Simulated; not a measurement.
# Li3Bi2Al, r2SCAN: a self-consistent calculation at fixed positions

Program: an electronic-structure code (development build), plane waves with its own PAW datasets. The cell is a crystal's, with a point defect. It was generated, and needn't be a real material.

## Input

Lengths are in Å, energies in eV and positions fractional. Keys for the starting density, mixing and convergence are left out.

```yaml
crystal:
  lattice:
    - [4.4926, 0.03965, -0.076892]
    - [-2.211962, 3.895247, 0.081524]
    - [-0.121993, 0.078918, 7.076224]
  atoms:
    - { symbol: Li, position: [0.344088, 0.720744, 0.609269] }
    - { symbol: Li, position: [0.680124, 0.27961, 0.363747] }
    - { symbol: Bi, position: [0.02298, 0.048164, 0.526517] }
    - { symbol: Al, position: [0.968339, 0.030034, 0.000819] }
    - { symbol: Bi, position: [0.340614, 0.684505, 0.262755] }
    - { symbol: Li, position: [0.686508, 0.243529, 0.737336] }
kpoints:
  mp_grid: { grid: [5, 5, 3], shift: [0.5, 0.0, 0.5] }
magnetization:
  spin_polarized: false
scf:
  occupations: { method: fermi_dirac }
  lower_state_search: "off"
hamiltonian:
  pseudopotentials: { kind: paw }
  xc: r2scan
basis:
  ecutwfc: 500
```

## Result

- Free energy: -25976.6450 eV per cell, -4329.4408 eV per atom (its zero depends on the PAW datasets)
- Energy extrapolated to zero smearing: -25976.6159 eV per cell
- Valence electrons: 42
- k-points at the start of the run: 38
- Spin: not polarised

Electrons near each atom are the smooth valence density's integral over a sphere (radii in Å: Li 1.40, Bi 1.40, Al 1.40). The spheres may overlap, only waves up to 11 Å⁻¹ are summed, and the values aren't ionic charges.

| Atom | Electrons |
|---|---|
| Li 1 | 3.11 |
| Li 2 | 3.12 |
| Bi 3 | 13.10 |
| Al 4 | 1.68 |
| Bi 5 | 13.01 |
| Li 6 | 2.76 |

Long-wave Fourier components of the smooth valence density, as its integral over the cell times exp(-iG·r), in electrons:

| h k l | d, Å | Re | Im |
|---|---|---|---|
| 0 0 1 | 7.072 | -15.8 | -8.64 |
| 1 0 0 | 3.926 | 2.71 | -7.61 |
| 0 1 0 | 3.914 | 6.00 | 3.89 |
| 1 -1 0 | 3.865 | 0.04 | 9.83 |
| 0 0 2 | 3.536 | -1.31 | -2.04 |
| 1 0 -1 | 3.460 | 0.56 | -3.62 |
| 0 1 1 | 3.458 | 0.99 | 7.07 |
| 1 -1 -1 | 3.451 | -11.6 | -7.03 |
| 1 0 1 | 3.405 | -12.9 | 7.51 |
| 0 1 -1 | 3.392 | -14.9 | -3.38 |
| 1 -1 1 | 3.334 | 0.73 | 2.97 |
| 1 -1 -2 | 2.664 | 10.3 | -0.78 |
| 0 1 2 | 2.654 | 10.3 | -8.37 |
| 1 0 -2 | 2.652 | 12.7 | 5.18 |

This state isn't known to be the ground state.
